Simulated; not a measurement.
# Rb2CrCl4Fe, r2SCAN: a self-consistent calculation at fixed positions

Program: an electronic-structure code (development build), plane waves with its own PAW datasets. The cell is a crystal's, with a point defect. It was generated, and needn't be a real material.

## Input

Lengths are in Å, energies in eV and positions fractional. Keys for the starting density, mixing and convergence are left out.

```yaml
crystal:
  lattice:
    - [-0.094129, 5.323161, 0.039063]
    - [5.170423, -0.094129, 0.109981]
    - [2.369507, 2.554619, -7.84041]
  atoms:
    - { symbol: Rb, position: [0.348599, 0.336356, 0.262847] }
    - { symbol: Rb, position: [0.593432, 0.621631, 0.739235] }
    - { symbol: Cr, position: [0.984855, 0.033465, 0.004834] }
    - { symbol: Cl, position: [0.670268, 0.160664, 0.709326] }
    - { symbol: Cl, position: [0.147247, 0.63452, 0.675529] }
    - { symbol: Cl, position: [0.318835, 0.850677, 0.301875] }
    - { symbol: Cl, position: [0.798919, 0.333342, 0.338762] }
    - { symbol: Fe, position: [0.757093, 0.953124, 0.332586] }
kpoints:
  mp_grid: { grid: [4, 4, 3], shift: [0.5, 0.5, 0.5] }
magnetization:
  spin_polarized: false
scf:
  occupations: { method: fermi_dirac }
  lower_state_search: "off"
hamiltonian:
  pseudopotentials: { kind: paw }
  xc: r2scan
basis:
  ecutwfc: 500
```

## Result

- Free energy: -18754.7174 eV per cell, -2344.3397 eV per atom (its zero depends on the PAW datasets)
- Energy extrapolated to zero smearing: -18754.6078 eV per cell
- Valence electrons: 76
- k-points at the start of the run: 24
- Spin: not polarised

Electrons near each atom are the smooth valence density's integral over a sphere (radii in Å: Rb 1.40, Cr 1.40, Cl 1.28, Fe 1.40). The spheres may overlap, only waves up to 11 Å⁻¹ are summed, and the values aren't ionic charges.

| Atom | Electrons |
|---|---|
| Rb 1 | 7.72 |
| Rb 2 | 7.72 |
| Cr 3 | 12.54 |
| Cl 4 | 6.29 |
| Cl 5 | 6.26 |
| Cl 6 | 6.32 |
| Cl 7 | 6.48 |
| Fe 8 | 15.63 |

Long-wave Fourier components of the smooth valence density, as its integral over the cell times exp(-iG·r), in electrons:

| h k l | d, Å | Re | Im |
|---|---|---|---|
| 0 0 1 | 7.909 | -5.71 | -12.8 |
| 1 0 0 | 5.067 | 3.02 | 14.0 |
| 1 0 1 | 5.018 | 13.1 | -7.24 |
| 0 1 0 | 4.973 | 16.5 | -0.42 |
| 0 1 1 | 4.848 | 1.12 | -18.2 |
| 0 0 2 | 3.954 | -20.3 | 11.1 |
| 1 0 -1 | 3.775 | 7.01 | -3.99 |
| 1 -1 0 | 3.775 | 6.50 | 14.6 |
| 0 1 -1 | 3.771 | 10.4 | 9.65 |
| 1 0 2 | 3.715 | 6.73 | -5.44 |
| 1 1 1 | 3.640 | 14.8 | -3.49 |
| 0 1 2 | 3.613 | 8.87 | 7.33 |
| 1 -1 1 | 3.433 | 20.2 | -6.53 |
| 1 -1 -1 | 3.381 | 6.22 | 2.26 |

This state isn't known to be the ground state.
